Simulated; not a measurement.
# Te4CdAl2, revPBE with spin-orbit coupling: a self-consistent calculation at fixed positions

Program: an electronic-structure code (development build), plane waves with its own PAW datasets. The cell is strained, with displaced atoms. It was generated, and needn't be a real material.

## Input

Lengths are in Å, energies in eV and positions fractional. Keys for the starting density, mixing and convergence are left out.

```yaml
crystal:
  lattice:
    - [-0.058137, 5.910598, 0.158824]
    - [5.9371, -0.058137, -0.053649]
    - [2.993969, 2.764923, -6.105522]
  atoms:
    - { symbol: Te, position: [0.377597, 0.372495, 0.750616] }
    - { symbol: Te, position: [0.623127, 0.123452, 0.256289] }
    - { symbol: Te, position: [0.879767, 0.877925, 0.74585] }
    - { symbol: Te, position: [0.125505, 0.62388, 0.249252] }
    - { symbol: Cd, position: [0.004516, 0.001127, 0.000965] }
    - { symbol: Al, position: [0.745313, 0.242398, 0.50912] }
    - { symbol: Al, position: [0.494581, 0.507444, 0.003043] }
kpoints:
  mp_grid: { grid: [4, 4, 3], shift: [0.0, 0.5, 0.5] }
magnetization:
  noncollinear: true
  spin_orbit: true
scf:
  occupations: { method: cold, width: 0.0322 }
hamiltonian:
  pseudopotentials: { kind: paw_fr }
  xc: revpbe
basis:
  ecutwfc: 420
```

## Result

- Free energy: -37300.1735 eV per cell, -5328.5962 eV per atom (its zero depends on the PAW datasets)
- Energy extrapolated to zero smearing: -37300.1735 eV per cell
- Valence electrons: 90
- k-points at the start of the run: 24
- Spin: spinor wavefunctions, with every site's spin moment under 0.01 μB

Electrons near each atom are the smooth valence density's integral over a sphere (radii in Å: Te 1.40, Cd 1.40, Al 1.40). The spheres may overlap, only waves up to 11 Å⁻¹ are summed, and the values aren't ionic charges.

| Atom | Electrons |
|---|---|
| Te 1 | 14.29 |
| Te 2 | 14.28 |
| Te 3 | 14.32 |
| Te 4 | 14.29 |
| Cd 5 | 19.05 |
| Al 6 | 2.18 |
| Al 7 | 2.11 |

Long-wave Fourier components of the smooth valence density, as the integral over the cell of the density times exp(-iG·r), in electrons:

| h k l | d, Å | Re | Im |
|---|---|---|---|
| 0 0 1 | 6.151 | 17.1 | -0.04 |
| 1 0 0 | 5.436 | 15.6 | 0.85 |
| 0 1 1 | 5.382 | 15.3 | 1.96 |
| 0 1 0 | 5.310 | 16.0 | -1.99 |
| 1 0 1 | 5.216 | 15.6 | -2.64 |
| 1 -1 0 | 4.226 | 15.9 | -0.63 |
| 1 1 1 | 4.147 | 15.8 | -0.52 |
| 1 -1 -1 | 3.567 | 16.2 | -43.4 |
| 1 1 0 | 3.479 | 16.5 | 42.0 |
| 1 0 -1 | 3.454 | 14.1 | -1.74 |
| 1 -1 1 | 3.405 | 16.7 | 41.3 |
| 0 1 2 | 3.401 | 14.6 | -0.38 |
| 1 1 2 | 3.399 | 15.5 | -42.4 |
| 0 1 -1 | 3.347 | 12.8 | 0.43 |

This state isn't known to be the ground state.
